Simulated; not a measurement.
# B4COCl6, PBE: a self-consistent calculation at fixed positions

Program: an electronic-structure code (development build), plane waves with its own PAW datasets. The cell is a slab in vacuum. It was generated, and needn't be a real material.

## Input

Lengths are in Å, energies in eV and positions fractional. Keys for the starting density, mixing and convergence are left out.

```yaml
crystal:
  lattice:
    - [6.877295, 0.0, 0.0]
    - [-2.150265, -6.976606, 0.0]
    - [0.0, 0.0, 17.402162]
  atoms:
    - { symbol: B, position: [0.267089, 0.266252, 0.033276] }
    - { symbol: B, position: [0.271854, 0.021989, 0.036517] }
    - { symbol: B, position: [0.016139, 0.272169, 0.037793] }
    - { symbol: B, position: [0.948736, 0.940979, 0.300761] }
    - { symbol: C, position: [0.385623, 0.371009, 0.101942] }
    - { symbol: O, position: [0.45945, 0.457716, 0.152486] }
    - { symbol: Cl, position: [0.725038, 0.395921, 0.318924] }
    - { symbol: Cl, position: [0.404972, 0.714158, 0.317424] }
    - { symbol: Cl, position: [0.862957, 0.853178, 0.206632] }
    - { symbol: Cl, position: [0.390162, 0.933714, 0.115666] }
    - { symbol: Cl, position: [0.938612, 0.389782, 0.115489] }
    - { symbol: Cl, position: [0.155586, 0.152477, 0.306052] }
kpoints:
  mp_grid: { grid: [3, 3, 1], shift: [0.0, 0.0, 0.0] }
magnetization:
  spin_polarized: false
scf:
  occupations: { method: fermi_dirac }
  lower_state_search: "off"
hamiltonian:
  pseudopotentials: { kind: paw }
  xc: pbe
basis:
  ecutwfc: 420
```

## Result

- Free energy: -7912.1701 eV per cell, -659.3475 eV per atom (its zero depends on the PAW datasets)
- Energy extrapolated to zero smearing: -7911.9512 eV per cell
- Valence electrons: 64
- k-points at the start of the run: 5
- Spin: not polarised

Electrons near each atom are the smooth valence density's integral over a sphere (radii in Å: B 1.15, C 1.06, O 0.95, Cl 1.28). The spheres may overlap, only waves up to 11 Å⁻¹ are summed, and the values aren't ionic charges.

| Atom | Electrons |
|---|---|
| B 1 | 3.21 |
| B 2 | 2.57 |
| B 3 | 2.70 |
| B 4 | 2.73 |
| C 5 | 5.14 |
| O 6 | 6.02 |
| Cl 7 | 5.97 |
| Cl 8 | 5.97 |
| Cl 9 | 6.24 |
| Cl 10 | 6.22 |
| Cl 11 | 6.26 |
| Cl 12 | 6.22 |

Long-wave Fourier components of the smooth valence density, as its integral over the cell times exp(-iG·r), in electrons:

| h k l | d, Å | Re | Im |
|---|---|---|---|
| 0 0 1 | 17.402 | 17.9 | -46.5 |
| 0 0 2 | 8.701 | -13.2 | -12.8 |
| 0 1 0 | 6.977 | -2.21 | -7.86 |
| 1 0 0 | 6.572 | -1.99 | -7.56 |
| 0 1 1 | 6.476 | -2.72 | -5.50 |
| 0 1 -1 | 6.476 | 1.02 | -9.07 |
| 1 0 1 | 6.148 | -2.86 | -5.71 |
| 1 0 -1 | 6.148 | 0.82 | -8.74 |
| 0 0 3 | 5.801 | 6.34 | -6.92 |
| 1 -1 0 | 5.694 | 8.72 | -0.43 |
| 0 1 2 | 5.443 | -4.19 | -4.83 |
| 0 1 -2 | 5.443 | 3.19 | -9.68 |
| 1 -1 1 | 5.411 | 0.70 | -8.06 |
| 1 -1 -1 | 5.411 | 1.34 | 7.57 |

This state isn't known to be the ground state.
